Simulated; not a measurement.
# Te4Au2Cl2, a composed functional: a self-consistent calculation at fixed positions

Program: an electronic-structure code (development build), plane waves with its own PAW datasets. The cell is a known structure type with other elements put in, at an estimated volume, with no exact symmetry. It was generated, and needn't be a real material.

## Input

Lengths are in Å, energies in eV and positions fractional. Keys for the starting density, mixing and convergence are left out.

```yaml
crystal:
  lattice:
    - [3.90120334, 0.00404484, 0.03329974]
    - [1.94463121, -5.81678129, 0.02976953]
    - [-0.07267177, 0.0193976, -8.68533744]
  atoms:
    - { symbol: Te, position: [0.688323, 0.759675, 0.943596] }
    - { symbol: Te, position: [0.410902, 0.209287, 0.445231] }
    - { symbol: Te, position: [0.391003, 0.199155, 0.053543] }
    - { symbol: Te, position: [0.539654, 0.800875, 0.574712] }
    - { symbol: Au, position: [0.050363, 0.819386, 0.737668] }
    - { symbol: Au, position: [0.893607, 0.185953, 0.242128] }
    - { symbol: Cl, position: [0.829111, 0.347867, 0.800045] }
    - { symbol: Cl, position: [0.214876, 0.651588, 0.276298] }
kpoints:
  mp_grid: { grid: [5, 3, 2], shift: [0.5, 0.0, 0.5] }
magnetization:
  spin_polarized: false
scf:
  occupations: { method: fermi_dirac }
  lower_state_search: "off"
hamiltonian:
  pseudopotentials: { kind: paw }
  xc:
    exchange: { pbe: { weight: 1.0, kappa: 1.094, mu: 0.1427 } }
    correlation: pbesol
basis:
  ecutwfc: 420
```

## Result

- Free energy: -55905.3358 eV per cell, -6988.1670 eV per atom (its zero depends on the PAW datasets)
- Energy extrapolated to zero smearing: -55905.3123 eV per cell
- Valence electrons: 116
- k-points at the start of the run: 15
- Spin: not polarised

Electrons near each atom are the smooth valence density's integral over a sphere (radii in Å: Te 1.40, Au 1.40, Cl 1.28). The spheres may overlap, only waves up to 11 Å⁻¹ are summed, and the values aren't ionic charges.

| Atom | Electrons |
|---|---|
| Te 1 | 14.21 |
| Te 2 | 14.17 |
| Te 3 | 14.21 |
| Te 4 | 14.41 |
| Au 5 | 18.33 |
| Au 6 | 18.09 |
| Cl 7 | 6.19 |
| Cl 8 | 6.15 |

Long-wave Fourier components of the smooth valence density, as its integral over the cell times exp(-iG·r), in electrons:

| h k l | d, Å | Re | Im |
|---|---|---|---|
| 0 0 1 | 8.684 | 1.15 | 1.63 |
| 0 1 0 | 5.819 | 19.3 | 0.18 |
| 0 1 -1 | 4.844 | 34.8 | -2.86 |
| 0 1 1 | 4.824 | -40.1 | -2.31 |
| 0 0 2 | 4.342 | -3.63 | -0.88 |
| 1 0 0 | 3.701 | -5.68 | 3.86 |
| 1 1 0 | 3.696 | -7.15 | 3.40 |
| 0 1 -2 | 3.488 | -2.24 | 4.16 |
| 0 1 2 | 3.473 | 3.72 | -8.18 |
| 1 0 -1 | 3.423 | 9.76 | 5.37 |
| 1 1 -1 | 3.423 | -5.51 | 4.58 |
| 1 0 1 | 3.387 | 2.12 | 10.9 |
| 1 1 1 | 3.380 | -5.09 | -3.44 |
| 0 2 0 | 2.909 | -49.0 | -2.83 |

This state isn't known to be the ground state.
